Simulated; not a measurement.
# Tl3La3Mg3, a composed functional: a self-consistent calculation at fixed positions

Program: an electronic-structure code (development build), plane waves with its own PAW datasets. The cell is a known structure type with other elements put in, at an estimated volume. It was generated, and needn't be a real material.

## Input

Lengths are in Å, energies in eV and positions fractional. Keys for the starting density, mixing and convergence are left out.

```yaml
crystal:
  lattice:
    - [3.81451, 6.606924, 0.0]
    - [-3.81451, 6.606924, 0.0]
    - [0.0, 0.0, 4.675245]
  atoms:
    - { symbol: Tl, position: [0.3333, 0.3334, 0.5] }
    - { symbol: Tl, position: [0.6667, 0.6666, 0.5] }
    - { symbol: Tl, position: [0.0, 0.0, 0.0] }
    - { symbol: La, position: [0.57295, 0.42705, 0.0] }
    - { symbol: La, position: [0.42705, 0.0, 0.0] }
    - { symbol: La, position: [0.0, 0.57295, 0.0] }
    - { symbol: Mg, position: [0.2437, 0.7563, 0.5] }
    - { symbol: Mg, position: [0.7563, 0.0, 0.5] }
    - { symbol: Mg, position: [0.0, 0.2437, 0.5] }
kpoints:
  mp_grid: { grid: [3, 3, 4], shift: [0.0, 0.0, 0.5] }
magnetization:
  spin_polarized: false
scf:
  occupations: { method: fermi_dirac }
  lower_state_search: "off"
hamiltonian:
  pseudopotentials: { kind: paw }
  xc: { exchange: r2scan, correlation: pbe }
basis:
  ecutwfc: 500
```

## Result

- Free energy: -58945.3391 eV per cell, -6549.4821 eV per atom (its zero depends on the PAW datasets)
- Energy extrapolated to zero smearing: -58945.3148 eV per cell
- Valence electrons: 102
- k-points at the start of the run: 8
- Spin: not polarised

Electrons near each atom are the smooth valence density's integral over a sphere (radii in Å: Tl 1.40, La 1.40, Mg 1.40). The spheres may overlap, only waves up to 11 Å⁻¹ are summed, and the values aren't ionic charges.

| Atom | Electrons |
|---|---|
| Tl 1 | 11.58 |
| Tl 2 | 11.58 |
| Tl 3 | 11.50 |
| La 4 | 8.20 |
| La 5 | 8.20 |
| La 6 | 8.20 |
| Mg 7 | 8.94 |
| Mg 8 | 8.94 |
| Mg 9 | 8.94 |

Long-wave Fourier components of the smooth valence density, as its integral over the cell times exp(-iG·r), in electrons:

| h k l | d, Å | Re | Im |
|---|---|---|---|
| 0 1 0 | 6.607 | 2.87 | 0.00 |
| 1 0 0 | 6.607 | 2.88 | 0.00 |
| 1 1 0 | 6.607 | 2.88 | 0.00 |
| 0 0 1 | 4.675 | -14.4 | 0.00 |
| 0 1 1 | 3.816 | 4.53 | 0.00 |
| 0 1 -1 | 3.816 | 4.53 | 0.00 |
| 1 0 1 | 3.816 | 4.52 | 0.00 |
| 1 0 -1 | 3.816 | 4.52 | 0.00 |
| 1 1 1 | 3.816 | 4.52 | 0.00 |
| 1 1 -1 | 3.816 | 4.52 | 0.00 |
| 1 -1 0 | 3.814 | 12.4 | 5.64 |
| 1 2 0 | 3.814 | 12.4 | 5.64 |
| 2 1 0 | 3.814 | 12.4 | -5.64 |
| 0 2 0 | 3.304 | 2.74 | 0.00 |

This state isn't known to be the ground state.
